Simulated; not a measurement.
# Cs2SbAgCl6, r2SCAN0: a self-consistent calculation at fixed positions

Program: an electronic-structure code (development build), plane waves with its own PAW datasets. The cell matches entry 1546185 of the Crystallography Open Database, at 1.049 times its volume per atom.

## Input

Lengths are in Å, energies in eV and positions fractional. Keys for the starting density, mixing and convergence are left out.

```yaml
crystal:
  lattice:
    - [0.0, 5.417746, 5.417746]
    - [5.417746, 0.0, 5.417746]
    - [5.417746, 5.417746, 0.0]
  atoms:
    - { symbol: Cs, position: [0.25, 0.25, 0.25] }
    - { symbol: Cs, position: [0.75, 0.75, 0.75] }
    - { symbol: Sb, position: [0.0, 0.0, 0.0] }
    - { symbol: Ag, position: [0.5, 0.5, 0.5] }
    - { symbol: Cl, position: [0.75373, 0.24627, 0.24627] }
    - { symbol: Cl, position: [0.24627, 0.75373, 0.24627] }
    - { symbol: Cl, position: [0.24627, 0.75373, 0.75373] }
    - { symbol: Cl, position: [0.75373, 0.24627, 0.75373] }
    - { symbol: Cl, position: [0.24627, 0.24627, 0.75373] }
    - { symbol: Cl, position: [0.75373, 0.75373, 0.24627] }
kpoints:
  mp_grid: { grid: [2, 2, 2], shift: [0, 0, 0] }
magnetization:
  spin_polarized: false
scf:
  occupations: { method: fermi_dirac }
hamiltonian:
  pseudopotentials: { kind: paw }
  xc: r2scan0
basis:
  ecutwfc: 500
```

## Result

The hybrid ran on the mesh above. Its free energy and density were then corrected to a 3×3×3 mesh, by adding the change that an r2SCAN run showed between the two meshes.

- Free energy: -31990.0256 eV per cell, -3199.0026 eV per atom (its zero depends on the PAW datasets)
- Valence electrons: 94
- k-points at the start of the run: 3
- Spin: not polarised

Electrons near each atom are the smooth valence density's integral over a sphere (radii in Å: Cs 1.40, Sb 1.40, Ag 1.40, Cl 1.28). The spheres may overlap, only waves up to 11 Å⁻¹ are summed, and the values aren't ionic charges.

| Atom | Electrons |
|---|---|
| Cs 1 | 6.66 |
| Cs 2 | 6.66 |
| Sb 3 | 12.70 |
| Ag 4 | 17.85 |
| Cl 5 | 6.22 |
| Cl 6 | 6.22 |
| Cl 7 | 6.22 |
| Cl 8 | 6.22 |
| Cl 9 | 6.22 |
| Cl 10 | 6.22 |

Long-wave Fourier components of the smooth valence density, as its integral over the cell times exp(-iG·r), in electrons:

| h k l | d, Å | Re | Im |
|---|---|---|---|
| 0 0 1 | 6.256 | -3.51 | 0.00 |
| 0 1 0 | 6.256 | -3.51 | 0.00 |
| 1 0 0 | 6.256 | -3.51 | 0.00 |
| 1 1 1 | 6.256 | -3.51 | 0.00 |
| 0 1 1 | 5.418 | 27.9 | 0.00 |
| 1 0 1 | 5.418 | 27.9 | 0.00 |
| 1 1 0 | 5.418 | 27.9 | 0.00 |
| 0 1 -1 | 3.831 | 24.3 | 0.00 |
| 1 0 -1 | 3.831 | 24.3 | 0.00 |
| 1 1 2 | 3.831 | 24.3 | 0.00 |
| 1 2 1 | 3.831 | 24.3 | 0.00 |
| 1 -1 0 | 3.831 | 24.3 | 0.00 |
| 2 1 1 | 3.831 | 24.3 | 0.00 |
| 0 1 2 | 3.267 | -4.31 | 0.00 |

This state isn't known to be the ground state.
